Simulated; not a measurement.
# Mn2V2As2, r2SCAN: a self-consistent calculation at fixed positions

Program: an electronic-structure code (development build), plane waves with its own PAW datasets. The cell is disordered. It was generated, and needn't be a real material.

## Input

Lengths are in Å, energies in eV and positions fractional. Keys for the starting density, mixing and convergence are left out.

```yaml
crystal:
  lattice:
    - [4.30122, 0.418435, -0.594132]
    - [0.964456, 5.559705, -0.750541]
    - [0.998071, 1.14681, 3.720882]
  atoms:
    - { symbol: Mn, position: [0.852947, 0.372212, 0.761586] }
    - { symbol: Mn, position: [0.710896, 0.656666, 0.206041] }
    - { symbol: V, position: [0.099593, 0.751311, 0.659876] }
    - { symbol: V, position: [0.434817, 0.050005, 0.786299] }
    - { symbol: As, position: [0.772126, 0.061794, 0.233141] }
    - { symbol: As, position: [0.200328, 0.29757, 0.249272] }
kpoints:
  mp_grid: { grid: [4, 4, 5], shift: [0.0, 0.5, 0.5] }
magnetization:
  spin_polarized: false
scf:
  occupations: { method: fermi_dirac }
  lower_state_search: "off"
hamiltonian:
  pseudopotentials: { kind: paw }
  xc: r2scan
basis:
  ecutwfc: 500
```

## Result

- Free energy: -23367.2131 eV per cell, -3894.5355 eV per atom (its zero depends on the PAW datasets)
- Energy extrapolated to zero smearing: -23367.0906 eV per cell
- Valence electrons: 86
- k-points at the start of the run: 40
- Spin: not polarised

Electrons near each atom are the smooth valence density's integral over a sphere (radii in Å: Mn 1.40, V 1.40, As 1.40). The spheres may overlap, only waves up to 11 Å⁻¹ are summed, and the values aren't ionic charges.

| Atom | Electrons |
|---|---|
| Mn 1 | 14.78 |
| Mn 2 | 14.61 |
| V 3 | 11.95 |
| V 4 | 12.37 |
| As 5 | 14.60 |
| As 6 | 14.44 |

Long-wave Fourier components of the smooth valence density, as its integral over the cell times exp(-iG·r), in electrons:

| h k l | d, Å | Re | Im |
|---|---|---|---|
| 0 1 0 | 5.391 | 2.36 | -8.13 |
| 1 0 0 | 4.170 | 8.62 | 12.3 |
| 0 0 1 | 3.921 | 2.40 | -4.89 |
| 1 1 0 | 3.807 | -15.9 | -3.84 |
| 0 1 1 | 3.456 | -1.63 | -4.15 |
| 1 1 1 | 3.064 | 0.75 | 3.73 |
| 1 0 1 | 3.005 | 3.66 | 8.71 |
| 1 -1 0 | 2.951 | -5.73 | -1.53 |
| 0 1 -1 | 2.946 | 2.58 | -3.35 |
| 1 0 -1 | 2.728 | -13.4 | 3.51 |
| 0 2 0 | 2.695 | -6.65 | -4.92 |
| 1 2 0 | 2.588 | -1.77 | 24.2 |
| 1 1 -1 | 2.488 | -10.9 | -13.2 |
| 1 2 1 | 2.417 | 5.98 | -37.4 |

This state isn't known to be the ground state.
